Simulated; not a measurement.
# CoO3Ba, PBE with spin-orbit coupling: a self-consistent calculation at fixed positions

Program: an electronic-structure code (development build), plane waves with its own PAW datasets. The cell is a known structure type with other elements put in, at an estimated volume. It was generated, and needn't be a real material.

## Input

Lengths are in Å, energies in eV and positions fractional. Keys for the starting density, mixing and convergence are left out.

```yaml
crystal:
  lattice:
    - [3.978688, 0.0, 0.0]
    - [0.0, 3.978688, 0.0]
    - [0.0, 0.0, 3.978688]
  atoms:
    - { symbol: Co, position: [0.5, 0.5, 0.5], spin: 3, spin_axis: [-0.35171, 0.86216, -0.36467] }
    - { symbol: O, position: [0.5, 0.5, 0.0] }
    - { symbol: O, position: [0.0, 0.5, 0.5] }
    - { symbol: O, position: [0.5, 0.0, 0.5] }
    - { symbol: Ba, position: [0.0, 0.0, 0.0] }
kpoints:
  mp_grid: { grid: [5, 5, 5], shift: [0.0, 0.0, 0.0] }
magnetization:
  noncollinear: true
  spin_orbit: true
scf:
  occupations: { method: gaussian, width: 0.0332 }
hamiltonian:
  pseudopotentials: { kind: paw_fr }
  xc: pbe
basis:
  ecutwfc: 420
```

## Result

- Free energy: -12783.6581 eV per cell, -2556.7316 eV per atom (its zero depends on the PAW datasets)
- Energy extrapolated to zero smearing: -12783.6577 eV per cell
- Valence electrons: 45
- k-points at the start of the run: 63
- Spin: spinor wavefunctions
- Total spin moment of the cell: about (-0.2, 2.0, -1.7) μB

Electrons near each atom are the smooth valence density's integral over a sphere (radii in Å: Co 1.39, O 0.95, Ba 1.40). The spheres may overlap, only waves up to 11 Å⁻¹ are summed, and the values aren't ionic charges. The spin moments are the program's own, under a smooth weight round each atom that overlaps its neighbours', so an atom can show some of a neighbour's spin and they needn't add up to the total.

| Atom | Electrons | Spin moment (x, y, z), μB |
|---|---|---|
| Co 1 | 16.97 | -0.19, 1.47, -1.22 |
| O 2 | 5.59 | -0.03, 0.24, -0.20 |
| O 3 | 5.59 | -0.03, 0.24, -0.20 |
| O 4 | 5.59 | -0.03, 0.24, -0.20 |
| Ba 5 | 7.43 | 0.00, 0.01, -0.01 |

Long-wave Fourier components of the smooth valence density, as the integral over the cell of the density times exp(-iG·r), in electrons:

| h k l | d, Å | Re | Im |
|---|---|---|---|
| 0 0 1 | 3.979 | -13.7 | 0.00 |
| 0 1 0 | 3.979 | -13.7 | 0.00 |
| 1 0 0 | 3.979 | -13.7 | 0.00 |
| 0 1 1 | 2.813 | 10.7 | 0.00 |
| 0 1 -1 | 2.813 | 10.7 | 0.00 |
| 1 0 1 | 2.813 | 10.7 | 0.00 |
| 1 0 -1 | 2.813 | 10.7 | 0.00 |
| 1 1 0 | 2.813 | 10.7 | 0.00 |
| 1 -1 0 | 2.813 | 10.7 | 0.00 |
| 1 1 1 | 2.297 | 1.87 | 0.00 |
| 1 1 -1 | 2.297 | 1.87 | 0.00 |
| 1 -1 1 | 2.297 | 1.87 | 0.00 |
| 1 -1 -1 | 2.297 | 1.87 | 0.00 |
| 0 0 2 | 1.989 | 19.2 | 0.00 |

This state isn't known to be the ground state.
